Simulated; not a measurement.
# Gd2Sb2, r2SCAN: a self-consistent calculation at fixed positions

Program: an electronic-structure code (development build), plane waves with its own PAW datasets. The cell is a known structure type with other elements put in, at an estimated volume. It was generated, and needn't be a real material.

## Input

Lengths are in Å, energies in eV and positions fractional. Keys for the starting density, mixing and convergence are left out.

```yaml
crystal:
  lattice:
    - [0.0, 3.06298426, 3.06298426]
    - [3.06298426, 0.0, 3.06298426]
    - [6.12596852, 6.12596852, 0.0]
  atoms:
    - { symbol: Gd, position: [0.5, 0.5, 0.25], spin: 7.0 }
    - { symbol: Gd, position: [0.5, 0.5, 0.75], spin: -7.0 }
    - { symbol: Sb, position: [0.0, 0.0, 0.0] }
    - { symbol: Sb, position: [0.0, 0.0, 0.5] }
kpoints:
  mp_grid: { grid: [5, 5, 3], shift: [0.5, 0.5, 0.0] }
magnetization:
  spin_polarized: true
scf:
  occupations: { method: methfessel_paxton, width: 0.292 }
hamiltonian:
  pseudopotentials: { kind: paw }
  xc: r2scan
basis:
  ecutwfc: 500
```

## Result

- Free energy: -31696.0172 eV per cell, -7924.0043 eV per atom (its zero depends on the PAW datasets)
- Energy extrapolated to zero smearing: -31696.0168 eV per cell
- Valence electrons: 66
- k-points at the start of the run: 24
- Spin: collinear
- Total spin moment of the cell: about 0.0 μB

Electrons near each atom are the smooth valence density's integral over a sphere (radii in Å: Gd 1.40, Sb 1.40). The spheres may overlap, only waves up to 11 Å⁻¹ are summed, and the values aren't ionic charges. The spin moments are the program's own, from other spheres that don't overlap.

| Atom | Electrons | Spin moment, μB |
|---|---|---|
| Gd 1 | 15.67 | 7.08 |
| Gd 2 | 15.67 | -7.08 |
| Sb 3 | 13.39 | 0.00 |
| Sb 4 | 13.39 | 0.00 |

Long-wave Fourier components of the smooth valence density, as its integral over the cell times exp(-iG·r), in electrons:

| h k l | d, Å | Re | Im |
|---|---|---|---|
| 0 0 2 | 3.537 | -3.18 | 0.00 |
| 0 1 0 | 3.537 | -3.19 | 0.00 |
| 1 0 0 | 3.537 | -3.19 | 0.00 |
| 1 1 2 | 3.537 | -3.19 | 0.00 |
| 0 1 2 | 3.063 | 39.2 | 0.00 |
| 1 0 2 | 3.063 | 39.2 | 0.00 |
| 1 1 0 | 3.063 | 39.2 | 0.00 |
| 0 1 -2 | 2.166 | 27.4 | 0.00 |
| 1 0 -2 | 2.166 | 27.4 | 0.00 |
| 1 1 4 | 2.166 | 27.4 | 0.00 |
| 1 2 2 | 2.166 | 27.4 | 0.00 |
| 1 -1 0 | 2.166 | 27.4 | 0.00 |
| 2 1 2 | 2.166 | 27.4 | 0.00 |
| 0 1 4 | 1.847 | -1.03 | 0.00 |

This state isn't known to be the ground state.
